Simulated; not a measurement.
# Cs2La2Au6Te6Mg2Ga2, a composed functional: a self-consistent calculation at fixed positions

Program: an electronic-structure code (development build), plane waves with its own PAW datasets. The cell is a stack of two films. It was generated, and needn't be a real material.

## Input

Lengths are in Å, energies in eV and positions fractional. Keys for the starting density, mixing and convergence are left out.

```yaml
crystal:
  lattice:
    - [8.369191, -0.065085, -0.091616]
    - [0.600674, -4.285569, -0.054701]
    - [-0.172192, 0.179443, 15.668246]
  atoms:
    - { symbol: Cs, position: [0.986608, 0.302233, 0.30215] }
    - { symbol: Cs, position: [0.957767, 0.807788, 0.674665] }
    - { symbol: La, position: [0.468669, 0.557106, 0.487472] }
    - { symbol: La, position: [0.472767, 0.54298, 0.113747] }
    - { symbol: Au, position: [0.5523, 0.002395, 0.30315] }
    - { symbol: Au, position: [0.396526, 0.087708, 0.67298] }
    - { symbol: Te, position: [0.725354, 0.933776, 0.441509] }
    - { symbol: Te, position: [0.228343, 0.169329, 0.067747] }
    - { symbol: Te, position: [0.216824, 0.179703, 0.534586] }
    - { symbol: Te, position: [0.716401, 0.923634, 0.162272] }
    - { symbol: Te, position: [0.356488, 0.608235, 0.302703] }
    - { symbol: Te, position: [0.58479, 0.497544, 0.675066] }
    - { symbol: Au, position: [0.000354, 0.321173, 0.803751] }
    - { symbol: Au, position: [0.505231, 0.803388, 0.879493] }
    - { symbol: Au, position: [0.326013, 0.305284, 0.800333] }
    - { symbol: Au, position: [0.823437, 0.814293, 0.87832] }
    - { symbol: Mg, position: [0.168331, 0.817692, 0.880812] }
    - { symbol: Mg, position: [0.66606, 0.30079, 0.799832] }
    - { symbol: Ga, position: [0.918249, 0.316219, 0.956141] }
    - { symbol: Ga, position: [0.412146, 0.312901, 0.958479] }
kpoints:
  mp_grid: { grid: [2, 4, 2], shift: [0.0, 0.5, 0.5] }
magnetization:
  spin_polarized: false
scf:
  occupations: { method: fermi_dirac }
  lower_state_search: "off"
hamiltonian:
  pseudopotentials: { kind: paw }
  xc: { exchange: { slater: 0.65, pbe: 0.35 }, correlation: pbesol }
basis:
  ecutwfc: 420
```

## Result

- Free energy: -153154.8637 eV per cell, -7657.7432 eV per atom (its zero depends on the PAW datasets)
- Energy extrapolated to zero smearing: -153154.7258 eV per cell
- Valence electrons: 296
- k-points at the start of the run: 8
- Spin: not polarised

Electrons near each atom are the smooth valence density's integral over a sphere (radii in Å: Cs 1.40, La 1.40, Au 1.40, Te 1.40, Mg 1.40, Ga 1.40). The spheres may overlap, only waves up to 11 Å⁻¹ are summed, and the values aren't ionic charges.

| Atom | Electrons |
|---|---|
| Cs 1 | 6.67 |
| Cs 2 | 6.73 |
| La 3 | 8.29 |
| La 4 | 8.39 |
| Au 5 | 18.02 |
| Au 6 | 18.28 |
| Te 7 | 14.23 |
| Te 8 | 14.25 |
| Te 9 | 14.22 |
| Te 10 | 14.24 |
| Te 11 | 14.27 |
| Te 12 | 14.43 |
| Au 13 | 18.05 |
| Au 14 | 17.96 |
| Au 15 | 18.28 |
| Au 16 | 18.01 |
| Mg 17 | 8.99 |
| Mg 18 | 9.54 |
| Ga 19 | 11.97 |
| Ga 20 | 12.36 |

Long-wave Fourier components of the smooth valence density, as its integral over the cell times exp(-iG·r), in electrons:

| h k l | d, Å | Re | Im |
|---|---|---|---|
| 0 0 1 | 15.662 | 30.2 | 51.5 |
| 1 0 0 | 8.278 | -56.7 | -9.62 |
| 0 0 2 | 7.831 | -28.7 | 47.7 |
| 1 0 -1 | 7.375 | 3.63 | -10.1 |
| 1 0 1 | 7.263 | 25.5 | 11.8 |
| 1 0 -2 | 5.742 | 31.4 | -17.0 |
| 1 0 2 | 5.637 | 0.08 | -0.75 |
| 0 0 3 | 5.221 | -17.3 | 13.0 |
| 1 0 -3 | 4.453 | -21.3 | -12.6 |
| 1 0 3 | 4.380 | -20.5 | -16.9 |
| 0 1 0 | 4.280 | 18.4 | -27.1 |
| 0 1 -1 | 4.152 | -33.0 | 11.8 |
| 2 0 0 | 4.139 | 8.34 | 24.5 |
| 0 1 1 | 4.105 | 17.1 | -22.3 |

This state isn't known to be the ground state.
